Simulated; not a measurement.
# Ir3PrB2, PBE: a self-consistent calculation at fixed positions

Program: an electronic-structure code (development build), plane waves with its own PAW datasets. The cell is a slab in vacuum. It was generated, and needn't be a real material.

## Input

Lengths are in Å, energies in eV and positions fractional. Keys for the starting density, mixing and convergence are left out.

```yaml
crystal:
  lattice:
    - [5.727114, 0.0, 0.0]
    - [2.743731, -4.774262, 0.0]
    - [0.0, 0.0, 13.119894]
  atoms:
    - { symbol: Ir, position: [0.534664, 0.475786, 0.186888] }
    - { symbol: Ir, position: [0.027809, 0.436315, 0.192132] }
    - { symbol: Ir, position: [0.539277, 0.038861, 0.183815] }
    - { symbol: Pr, position: [0.960661, 0.033632, 0.049459] }
    - { symbol: B, position: [0.304725, 0.351202, 0.055855] }
    - { symbol: B, position: [0.67124, 0.697465, 0.066306] }
kpoints:
  mp_grid: { grid: [4, 4, 1], shift: [0.5, 0.0, 0.0] }
magnetization:
  spin_polarized: true
scf:
  occupations: { method: fermi_dirac, width: 0.1376 }
hamiltonian:
  pseudopotentials: { kind: paw }
  xc: pbe
basis:
  ecutwfc: 420
```

## Result

- Free energy: -43046.5311 eV per cell, -7174.4218 eV per atom (its zero depends on the PAW datasets)
- Energy extrapolated to zero smearing: -43046.2567 eV per cell
- Valence electrons: 70
- k-points at the start of the run: 8
- Spin: collinear
- Total spin moment of the cell: about 1.9 μB

Electrons near each atom are the smooth valence density's integral over a sphere (radii in Å: Ir 1.40, Pr 1.40, B 1.15). The spheres may overlap, only waves up to 11 Å⁻¹ are summed, and the values aren't ionic charges. The spin moments are the program's own, from other spheres that don't overlap.

| Atom | Electrons | Spin moment, μB |
|---|---|---|
| Ir 1 | 15.88 | -0.09 |
| Ir 2 | 15.77 | -0.05 |
| Ir 3 | 15.98 | -0.06 |
| Pr 4 | 10.34 | 2.16 |
| B 5 | 2.39 | -0.02 |
| B 6 | 2.40 | -0.04 |

Long-wave Fourier components of the smooth valence density, as the integral over the cell of the density times exp(-iG·r), in electrons:

| h k l | d, Å | Re | Im |
|---|---|---|---|
| 0 0 1 | 13.120 | 35.8 | -51.7 |
| 0 0 2 | 6.560 | -19.7 | -41.6 |
| 1 0 0 | 4.965 | -6.34 | 6.05 |
| 1 1 0 | 4.857 | -5.61 | 3.06 |
| 0 1 0 | 4.774 | -6.22 | -12.2 |
| 1 0 1 | 4.644 | 4.94 | 13.0 |
| 1 0 -1 | 4.644 | -3.56 | -6.03 |
| 1 1 1 | 4.555 | 3.56 | 10.4 |
| 1 1 -1 | 4.555 | -0.85 | -7.05 |
| 0 1 1 | 4.486 | -8.19 | 4.28 |
| 0 1 -1 | 4.486 | 11.7 | -15.1 |
| 0 0 3 | 4.373 | -29.3 | 4.26 |
| 1 0 2 | 3.959 | 16.2 | 4.92 |
| 1 0 -2 | 3.959 | 8.22 | -6.86 |

This state isn't known to be the ground state. An open f shell has many self-consistent states, and a run often ends in a higher one.
